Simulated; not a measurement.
# Pd3Cd3Pr3, r2SCAN: a self-consistent calculation at fixed positions

Program: an electronic-structure code (development build), plane waves with its own PAW datasets. The cell is strained, with displaced atoms. It was generated, and needn't be a real material.

## Input

Lengths are in Å, energies in eV and positions fractional. Keys for the starting density, mixing and convergence are left out.

```yaml
crystal:
  lattice:
    - [7.853339, -0.07345, -0.093734]
    - [-3.990279, 6.907123, 0.016231]
    - [-0.049289, -0.018602, 4.118478]
  atoms:
    - { symbol: Pd, position: [0.318906, 0.645369, 0.008055] }
    - { symbol: Pd, position: [0.677104, 0.348422, 0.983134] }
    - { symbol: Cd, position: [0.266997, 0.000585, 0.029838] }
    - { symbol: Cd, position: [0.734864, 0.715419, 0.052852] }
    - { symbol: Cd, position: [0.000842, 0.268649, 0.969572] }
    - { symbol: Pd, position: [0.997191, 0.993994, 0.522734] }
    - { symbol: Pr, position: [0.602442, 0.016318, 0.533257] }
    - { symbol: Pr, position: [0.436217, 0.425393, 0.466526] }
    - { symbol: Pr, position: [0.983243, 0.593531, 0.530832] }
kpoints:
  mp_grid: { grid: [3, 3, 5], shift: [0.0, 0.5, 0.5] }
magnetization:
  spin_polarized: false
scf:
  occupations: { method: fermi_dirac }
  lower_state_search: standard
hamiltonian:
  pseudopotentials: { kind: paw }
  xc: r2scan
basis:
  ecutwfc: 500
```

## Result

- Free energy: -66608.7844 eV per cell, -7400.9760 eV per atom (its zero depends on the PAW datasets)
- Energy extrapolated to zero smearing: -66608.2451 eV per cell
- Valence electrons: 153
- k-points at the start of the run: 23
- Spin: not polarised

Electrons near each atom are the smooth valence density's integral over a sphere (radii in Å: Pd 1.40, Cd 1.40, Pr 1.40). The spheres may overlap, only waves up to 11 Å⁻¹ are summed, and the values aren't ionic charges.

| Atom | Electrons |
|---|---|
| Pd 1 | 17.26 |
| Pd 2 | 17.38 |
| Cd 3 | 18.76 |
| Cd 4 | 18.88 |
| Cd 5 | 18.79 |
| Pd 6 | 17.20 |
| Pr 7 | 10.32 |
| Pr 8 | 10.38 |
| Pr 9 | 10.37 |

Long-wave Fourier components of the smooth valence density, as its integral over the cell times exp(-iG·r), in electrons:

| h k l | d, Å | Re | Im |
|---|---|---|---|
| 1 -1 0 | 6.872 | 8.60 | -4.55 |
| 0 1 0 | 6.869 | 1.25 | -0.12 |
| 1 0 0 | 6.762 | 9.16 | 3.41 |
| 0 0 1 | 4.117 | 37.5 | -0.81 |
| 1 -2 0 | 3.988 | 8.11 | -21.1 |
| 2 -1 0 | 3.925 | 15.5 | 19.7 |
| 1 1 0 | 3.924 | 15.2 | -19.8 |
| 1 -1 -1 | 3.558 | -5.97 | 7.02 |
| 1 0 -1 | 3.557 | -6.44 | -9.84 |
| 0 1 -1 | 3.546 | -21.8 | -2.60 |
| 0 1 1 | 3.517 | -5.88 | -0.59 |
| 1 -1 1 | 3.507 | -14.5 | -6.96 |
| 1 0 1 | 3.478 | -9.04 | 3.42 |
| 2 -2 0 | 3.436 | -5.13 | -4.33 |

This state isn't known to be the ground state.
